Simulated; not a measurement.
# F3La, r2SCAN: a self-consistent calculation at fixed positions

Program: an electronic-structure code (development build), plane waves with its own PAW datasets. The cell is a crystal's, with a point defect. It was generated, and needn't be a real material.

## Input

Lengths are in Å, energies in eV and positions fractional. Keys for the starting density, mixing and convergence are left out.

```yaml
crystal:
  lattice:
    - [0.04027, 3.683601, 0.007379]
    - [3.632105, 0.04027, 0.046902]
    - [1.795272, 1.855498, -3.215332]
  atoms:
    - { symbol: F, position: [0.229257, 0.617571, 0.519332] }
    - { symbol: La, position: [0.761921, 0.304699, 0.517432] }
    - { symbol: F, position: [0.988985, 0.042802, 0.98895] }
    - { symbol: F, position: [0.489058, 0.515008, 0.988634] }
kpoints:
  mp_grid: { grid: [6, 6, 6], shift: [0.0, 0.0, 0.0] }
magnetization:
  spin_polarized: false
scf:
  occupations: { method: fermi_dirac }
  lower_state_search: "off"
hamiltonian:
  pseudopotentials: { kind: paw }
  xc: r2scan
basis:
  ecutwfc: 500
```

## Result

- Free energy: -8700.6384 eV per cell, -2175.1596 eV per atom (its zero depends on the PAW datasets)
- Energy extrapolated to zero smearing: -8700.6384 eV per cell
- Valence electrons: 32
- k-points at the start of the run: 112
- Spin: not polarised

Electrons near each atom are the smooth valence density's integral over a sphere (radii in Å: F 0.96, La 1.40). The spheres may overlap, only waves up to 11 Å⁻¹ are summed, and the values aren't ionic charges.

| Atom | Electrons |
|---|---|
| F 1 | 6.90 |
| La 2 | 8.45 |
| F 3 | 6.85 |
| F 4 | 6.85 |

Long-wave Fourier components of the smooth valence density, as its integral over the cell times exp(-iG·r), in electrons:

| h k l | d, Å | Re | Im |
|---|---|---|---|
| 0 0 1 | 3.242 | 1.23 | 1.99 |
| 1 0 0 | 3.207 | 1.08 | -1.16 |
| 0 1 0 | 3.203 | -5.92 | -1.36 |
| 1 0 1 | 3.197 | -0.86 | 1.28 |
| 0 1 1 | 3.134 | 5.49 | -1.36 |
| 1 1 1 | 2.614 | 4.01 | -2.66 |
| 1 -1 0 | 2.558 | 2.95 | 4.94 |
| 1 1 0 | 2.056 | 12.1 | 1.88 |
| 1 -1 1 | 2.023 | 12.1 | -0.21 |
| 1 1 2 | 2.015 | 12.4 | 2.10 |
| 1 -1 -1 | 1.993 | 12.6 | -0.28 |
| 0 1 -1 | 1.878 | 3.19 | -1.71 |
| 1 0 -1 | 1.867 | -0.90 | 2.58 |
| 1 0 2 | 1.861 | -0.10 | -2.72 |

This state isn't known to be the ground state.
